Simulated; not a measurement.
# Hf4As4, a composed functional: a self-consistent calculation at fixed positions

Program: an electronic-structure code (development build), plane waves with its own PAW datasets. The cell is a known structure type with other elements put in, at an estimated volume. It was generated, and needn't be a real material.

## Input

Lengths are in Å, energies in eV and positions fractional. Keys for the starting density, mixing and convergence are left out.

```yaml
crystal:
  lattice:
    - [6.316869, 0.0, 0.0]
    - [0.0, 5.726813, 0.0]
    - [0.0, 0.0, 3.70167]
  atoms:
    - { symbol: Hf, position: [0.2, 0.005, 0.25] }
    - { symbol: Hf, position: [0.8, 0.995, 0.75] }
    - { symbol: Hf, position: [0.7, 0.495, 0.75] }
    - { symbol: Hf, position: [0.3, 0.505, 0.25] }
    - { symbol: As, position: [0.57, 0.19, 0.25] }
    - { symbol: As, position: [0.43, 0.81, 0.75] }
    - { symbol: As, position: [0.07, 0.31, 0.75] }
    - { symbol: As, position: [0.93, 0.69, 0.25] }
kpoints:
  mp_grid: { grid: [2, 2, 3], shift: [0, 0, 0] }
magnetization:
  spin_polarized: false
scf:
  occupations: { method: fermi_dirac }
hamiltonian:
  pseudopotentials: { kind: paw }
  xc: { preset: r2scan0, exx: 0.213 }
basis:
  ecutwfc: 500
```

## Result

The hybrid ran on the mesh above. Its free energy and density were then corrected to a 3×3×5 mesh, by adding the change that an r2SCAN run showed between the two meshes.

- Free energy: -82377.3558 eV per cell, -10297.1695 eV per atom (its zero depends on the PAW datasets)
- Valence electrons: 164
- k-points at the start of the run: 8
- Spin: not polarised

Electrons near each atom are the smooth valence density's integral over a sphere (radii in Å: Hf 1.40, As 1.40). The spheres may overlap, only waves up to 11 Å⁻¹ are summed, and the values aren't ionic charges.

| Atom | Electrons |
|---|---|
| Hf 1 | 24.43 |
| Hf 2 | 24.43 |
| Hf 3 | 24.43 |
| Hf 4 | 24.43 |
| As 5 | 14.78 |
| As 6 | 14.78 |
| As 7 | 14.78 |
| As 8 | 14.78 |

Long-wave Fourier components of the smooth valence density, as its integral over the cell times exp(-iG·r), in electrons:

| h k l | d, Å | Re | Im |
|---|---|---|---|
| 1 1 0 | 4.243 | 9.73 | 0.00 |
| 1 -1 0 | 4.243 | 9.73 | 0.00 |
| 1 0 1 | 3.194 | -51.2 | 0.00 |
| 1 0 -1 | 3.194 | 51.2 | 0.00 |
| 2 0 0 | 3.158 | -31.6 | 0.00 |
| 0 2 0 | 2.863 | 38.3 | 0.00 |
| 1 1 1 | 2.789 | 31.8 | 0.00 |
| 1 1 -1 | 2.789 | -31.8 | 0.00 |
| 1 -1 1 | 2.789 | -31.8 | 0.00 |
| 1 -1 -1 | 2.789 | 31.8 | 0.00 |
| 2 1 0 | 2.766 | -28.6 | 0.00 |
| 2 -1 0 | 2.766 | 28.6 | 0.00 |
| 1 2 0 | 2.608 | 6.99 | 0.00 |
| 1 -2 0 | 2.608 | -6.99 | 0.00 |

This state isn't known to be the ground state.
